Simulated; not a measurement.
# Mg4Ni4Ge4, PBE: a self-consistent calculation at fixed positions

Program: an electronic-structure code (development build), plane waves with its own PAW datasets. The cell is strained, with displaced atoms. It was generated, and needn't be a real material.

## Input

Lengths are in Å, energies in eV and positions fractional. Keys for the starting density, mixing and convergence are left out.

```yaml
crystal:
  lattice:
    - [6.634525, 0.295475, -0.050892]
    - [0.185824, 3.945919, -0.077442]
    - [-0.054574, -0.132049, 7.088525]
  atoms:
    - { symbol: Mg, position: [0.014724, 0.236039, 0.708433] }
    - { symbol: Mg, position: [0.536529, 0.742689, 0.171676] }
    - { symbol: Mg, position: [0.514047, 0.286945, 0.851312] }
    - { symbol: Mg, position: [0.98035, 0.756766, 0.312535] }
    - { symbol: Ni, position: [0.350935, 0.36065, 0.436781] }
    - { symbol: Ni, position: [0.15483, 0.727066, 0.921333] }
    - { symbol: Ni, position: [0.870341, 0.275143, 0.083022] }
    - { symbol: Ni, position: [0.638556, 0.727164, 0.562086] }
    - { symbol: Ge, position: [0.209831, 0.25237, 0.122512] }
    - { symbol: Ge, position: [0.281652, 0.796557, 0.642072] }
    - { symbol: Ge, position: [0.708488, 0.260265, 0.395077] }
    - { symbol: Ge, position: [0.794252, 0.75871, 0.865273] }
kpoints:
  mp_grid: { grid: [3, 5, 3], shift: [0.5, 0.5, 0.0] }
magnetization:
  spin_polarized: false
scf:
  occupations: { method: fermi_dirac }
  lower_state_search: "off"
hamiltonian:
  pseudopotentials: { kind: paw }
  xc: pbe
basis:
  ecutwfc: 420
```

## Result

- Free energy: -48236.7680 eV per cell, -4019.7307 eV per atom (its zero depends on the PAW datasets)
- Energy extrapolated to zero smearing: -48236.6811 eV per cell
- Valence electrons: 168
- k-points at the start of the run: 23
- Spin: not polarised

Electrons near each atom are the smooth valence density's integral over a sphere (radii in Å: Mg 1.40, Ni 1.38, Ge 1.40). The spheres may overlap, only waves up to 11 Å⁻¹ are summed, and the values aren't ionic charges.

| Atom | Electrons |
|---|---|
| Mg 1 | 9.19 |
| Mg 2 | 9.00 |
| Mg 3 | 8.99 |
| Mg 4 | 9.05 |
| Ni 5 | 17.78 |
| Ni 6 | 17.94 |
| Ni 7 | 17.85 |
| Ni 8 | 17.90 |
| Ge 9 | 13.21 |
| Ge 10 | 13.35 |
| Ge 11 | 13.32 |
| Ge 12 | 13.22 |

Long-wave Fourier components of the smooth valence density, as its integral over the cell times exp(-iG·r), in electrons:

| h k l | d, Å | Re | Im |
|---|---|---|---|
| 0 0 1 | 7.084 | 1.72 | 1.99 |
| 1 0 0 | 6.613 | 1.26 | 0.51 |
| 1 0 -1 | 4.865 | 24.9 | -2.12 |
| 1 0 1 | 4.804 | 34.5 | -2.43 |
| 0 1 0 | 3.932 | -14.8 | 3.19 |
| 0 0 2 | 3.542 | 17.0 | 2.12 |
| 1 1 0 | 3.523 | 6.28 | -0.69 |
| 0 1 -1 | 3.493 | 30.6 | -8.75 |
| 0 1 1 | 3.385 | -21.9 | 2.31 |
| 2 0 0 | 3.306 | -20.4 | -4.30 |
| 1 -1 0 | 3.252 | 7.29 | 6.16 |
| 1 1 -1 | 3.206 | 0.75 | -4.91 |
| 1 0 -2 | 3.139 | -4.70 | 1.53 |
| 1 0 2 | 3.106 | -13.0 | -0.82 |

This state isn't known to be the ground state.
